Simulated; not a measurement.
# Ag2, ωPBEh: a self-consistent calculation at fixed positions

Program: an electronic-structure code (development build), plane waves with its own PAW datasets. The cell is a known structure type with other elements put in, at an estimated volume. It was generated, and needn't be a real material.

## Input

Lengths are in Å, energies in eV and positions fractional. Keys for the starting density, mixing and convergence are left out.

```yaml
crystal:
  lattice:
    - [2.822344, 0.0, 0.0]
    - [1.411167, 2.444224, 0.0]
    - [0.0, 0.0, 5.322468]
  atoms:
    - { symbol: Ag, position: [0.66666, 0.66667, 0.25] }
    - { symbol: Ag, position: [0.33333, 0.33333, 0.75] }
kpoints:
  mp_grid: { grid: [5, 5, 2], shift: [0, 0, 0] }
magnetization:
  spin_polarized: false
scf:
  occupations: { method: gaussian, width: 0.011 }
hamiltonian:
  pseudopotentials: { kind: paw }
  xc: wpbeh
basis:
  ecutwfc: 420
```

## Result

The hybrid ran on the mesh above. Its free energy and density were then corrected to a 7×7×4 mesh, by adding the change that a PBE run showed between the two meshes.

- Free energy: -15182.4331 eV per cell, -7591.2166 eV per atom (its zero depends on the PAW datasets)
- Valence electrons: 38
- k-points at the start of the run: 10
- Spin: not polarised

Electrons near each atom are the smooth valence density's integral over a sphere (radii in Å: Ag 1.40). The spheres may overlap, only waves up to 11 Å⁻¹ are summed, and the values aren't ionic charges.

| Atom | Electrons |
|---|---|
| Ag 1 | 18.07 |
| Ag 2 | 18.07 |

Long-wave Fourier components of the smooth valence density, as its integral over the cell times exp(-iG·r), in electrons:

| h k l | d, Å | Re | Im |
|---|---|---|---|
| 0 0 2 | 2.661 | -22.9 | 0.00 |
| 1 0 0 | 2.444 | -10.6 | 0.00 |
| 1 1 0 | 2.444 | -10.6 | 0.00 |
| 0 1 0 | 2.444 | -10.6 | 0.00 |
| 1 1 1 | 2.221 | -16.6 | 0.00 |
| 1 1 -1 | 2.221 | 16.6 | 0.00 |
| 1 0 1 | 2.221 | 16.6 | 0.00 |
| 1 0 -1 | 2.221 | -16.6 | 0.00 |
| 0 1 1 | 2.221 | 16.6 | 0.00 |
| 0 1 -1 | 2.221 | -16.6 | 0.00 |
| 1 0 2 | 1.800 | 7.19 | 0.00 |
| 1 0 -2 | 1.800 | 7.19 | 0.00 |
| 1 1 2 | 1.800 | 7.19 | 0.00 |
| 1 1 -2 | 1.800 | 7.19 | 0.00 |

This state isn't known to be the ground state.
